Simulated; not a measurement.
# Rh3Hf, PBE: a self-consistent calculation at fixed positions

Program: an electronic-structure code (development build), plane waves with its own PAW datasets. The cell matches entry 1537856 of the Crystallography Open Database, at 1.012 times its volume per atom.

## Input

Lengths are in Å, energies in eV and positions fractional. Keys for the starting density, mixing and convergence are left out.

```yaml
crystal:
  lattice:
    - [3.926548, 0.0, 0.0]
    - [0.0, 3.926548, 0.0]
    - [0.0, 0.0, 3.926548]
  atoms:
    - { symbol: Rh, position: [0.0, 0.5, 0.5] }
    - { symbol: Rh, position: [0.5, 0.0, 0.5] }
    - { symbol: Rh, position: [0.5, 0.5, 0.0] }
    - { symbol: Hf, position: [0.0, 0.0, 0.0] }
kpoints:
  mp_grid: { grid: [5, 5, 5], shift: [0.5, 0.5, 0.5] }
magnetization:
  spin_polarized: false
scf:
  occupations: { method: methfessel_paxton, width: 0.0125 }
  lower_state_search: "off"
hamiltonian:
  pseudopotentials: { kind: paw }
  xc: pbe
basis:
  ecutwfc: 420
```

## Result

- Free energy: -34932.8810 eV per cell, -8733.2202 eV per atom (its zero depends on the PAW datasets)
- Energy extrapolated to zero smearing: -34932.8809 eV per cell
- Valence electrons: 77
- k-points at the start of the run: 10
- Spin: not polarised

Electrons near each atom are the smooth valence density's integral over a sphere (radii in Å: Rh 1.40, Hf 1.40). The spheres may overlap, only waves up to 11 Å⁻¹ are summed, and the values aren't ionic charges.

| Atom | Electrons |
|---|---|
| Rh 1 | 16.43 |
| Rh 2 | 16.43 |
| Rh 3 | 16.43 |
| Hf 4 | 24.20 |

Long-wave Fourier components of the smooth valence density, as its integral over the cell times exp(-iG·r), in electrons:

| h k l | d, Å | Re | Im |
|---|---|---|---|
| 0 0 1 | 3.926 | 7.31 | 0.00 |
| 0 1 0 | 3.926 | 7.31 | 0.00 |
| 1 0 0 | 3.926 | 7.31 | 0.00 |
| 0 1 1 | 2.776 | 6.47 | 0.00 |
| 0 1 -1 | 2.776 | 6.47 | 0.00 |
| 1 0 1 | 2.776 | 6.47 | 0.00 |
| 1 0 -1 | 2.776 | 6.47 | 0.00 |
| 1 1 0 | 2.776 | 6.47 | 0.00 |
| 1 -1 0 | 2.776 | 6.47 | 0.00 |
| 1 1 1 | 2.267 | 37.6 | 0.00 |
| 1 1 -1 | 2.267 | 37.6 | 0.00 |
| 1 -1 1 | 2.267 | 37.6 | 0.00 |
| 1 -1 -1 | 2.267 | 37.6 | 0.00 |
| 0 0 2 | 1.963 | 31.2 | 0.00 |

This state isn't known to be the ground state.
